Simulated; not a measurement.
# Cu4Sn4O12, PBE +U: a self-consistent calculation at fixed positions

Program: an electronic-structure code (development build), plane waves with its own PAW datasets. The cell is a known structure type with other elements put in, at an estimated volume. It was generated, and needn't be a real material.

## Input

Lengths are in Å, energies in eV and positions fractional. Keys for the starting density, mixing and convergence are left out.

```yaml
crystal:
  lattice:
    - [2.51374859, -4.76271683, 0.0]
    - [-2.51374859, -1.32675297, 8.88413756]
    - [3.25500268, 1.71798193, 4.44206878]
  atoms:
    - { symbol: Cu, position: [0.0, 0.6383, 0.0851] }
    - { symbol: Cu, position: [0.5, 0.1383, 0.0851] }
    - { symbol: Cu, position: [0.0, 0.3617, 0.9149] }
    - { symbol: Cu, position: [0.5, 0.8617, 0.9149] }
    - { symbol: Sn, position: [0.0, 0.8488, 0.4536] }
    - { symbol: Sn, position: [0.5, 0.3488, 0.4536] }
    - { symbol: Sn, position: [0.0, 0.1512, 0.5464] }
    - { symbol: Sn, position: [0.5, 0.6512, 0.5464] }
    - { symbol: O, position: [0.2985, 0.7415, 0.744] }
    - { symbol: O, position: [0.7985, 0.2415, 0.744] }
    - { symbol: O, position: [0.335, 0.108, 0.744] }
    - { symbol: O, position: [0.835, 0.608, 0.744] }
    - { symbol: O, position: [0.3665, 0.4065, 0.744] }
    - { symbol: O, position: [0.8665, 0.9065, 0.744] }
    - { symbol: O, position: [0.2015, 0.7585, 0.256] }
    - { symbol: O, position: [0.7015, 0.2585, 0.256] }
    - { symbol: O, position: [0.165, 0.392, 0.256] }
    - { symbol: O, position: [0.665, 0.892, 0.256] }
    - { symbol: O, position: [0.1335, 0.0935, 0.256] }
    - { symbol: O, position: [0.6335, 0.5935, 0.256] }
kpoints:
  mp_grid: { grid: [4, 3, 4], shift: [0.5, 0.0, 0.5] }
magnetization:
  spin_polarized: true
scf:
  occupations: { method: cold, width: 0.2442 }
hamiltonian:
  pseudopotentials: { kind: paw }
  xc: pbe
  hubbard:
    projectors: all-electron-ortho-atomic
    sites: [{ species: Cu, l: d, u_eff: 2.73 }]
basis:
  ecutwfc: 420
```

## Result

- Free energy: -57394.9513 eV per cell, -2869.7476 eV per atom (its zero depends on the PAW datasets)
- Energy extrapolated to zero smearing: -57394.9763 eV per cell
- Valence electrons: 204
- k-points at the start of the run: 24
- Spin: collinear

Electrons near each atom are the smooth valence density's integral over a sphere (radii in Å: Cu 1.40, Sn 1.40, O 0.95). The spheres may overlap, only waves up to 11 Å⁻¹ are summed, and the values aren't ionic charges. The spin moments are the program's own, from other spheres that don't overlap.

| Atom | Electrons | Spin moment, μB |
|---|---|---|
| Cu 1 | 18.21 | 0.64 |
| Cu 2 | 18.21 | 0.64 |
| Cu 3 | 18.21 | 0.64 |
| Cu 4 | 18.21 | 0.64 |
| Sn 5 | 12.62 | 0.00 |
| Sn 6 | 12.62 | 0.00 |
| Sn 7 | 12.62 | 0.00 |
| Sn 8 | 12.62 | 0.00 |
| O 9 | 5.66 | 0.14 |
| O 10 | 5.66 | 0.14 |
| O 11 | 5.66 | 0.13 |
| O 12 | 5.66 | 0.13 |
| O 13 | 5.67 | 0.10 |
| O 14 | 5.67 | 0.10 |
| O 15 | 5.66 | 0.14 |
| O 16 | 5.66 | 0.14 |
| O 17 | 5.66 | 0.13 |
| O 18 | 5.66 | 0.13 |
| O 19 | 5.67 | 0.10 |
| O 20 | 5.67 | 0.10 |

Long-wave Fourier components of the smooth valence density, as its integral over the cell times exp(-iG·r), in electrons:

| h k l | d, Å | Re | Im |
|---|---|---|---|
| 0 0 1 | 4.859 | 13.9 | 0.00 |
| 1 1 0 | 4.442 | -14.6 | 0.00 |
| 1 -1 0 | 4.442 | -14.6 | 0.00 |
| 0 2 1 | 4.442 | -14.7 | 0.00 |
| 1 -1 -1 | 3.929 | -31.2 | 0.00 |
| 1 1 1 | 3.929 | -31.2 | 0.00 |
| 0 2 0 | 3.929 | -31.2 | 0.00 |
| 1 1 -1 | 2.872 | -71.2 | 0.00 |
| 1 -1 1 | 2.872 | -71.3 | 0.00 |
| 0 2 2 | 2.872 | -71.4 | 0.00 |
| 2 0 0 | 2.693 | 60.9 | 0.00 |
| 1 3 1 | 2.693 | 60.9 | 0.00 |
| 1 -3 -1 | 2.693 | 60.8 | 0.00 |
| 0 2 -1 | 2.472 | 17.6 | 0.00 |

A later search on this cell and these settings reached a state 1.2 meV per atom lower, so the state above isn't the ground state.
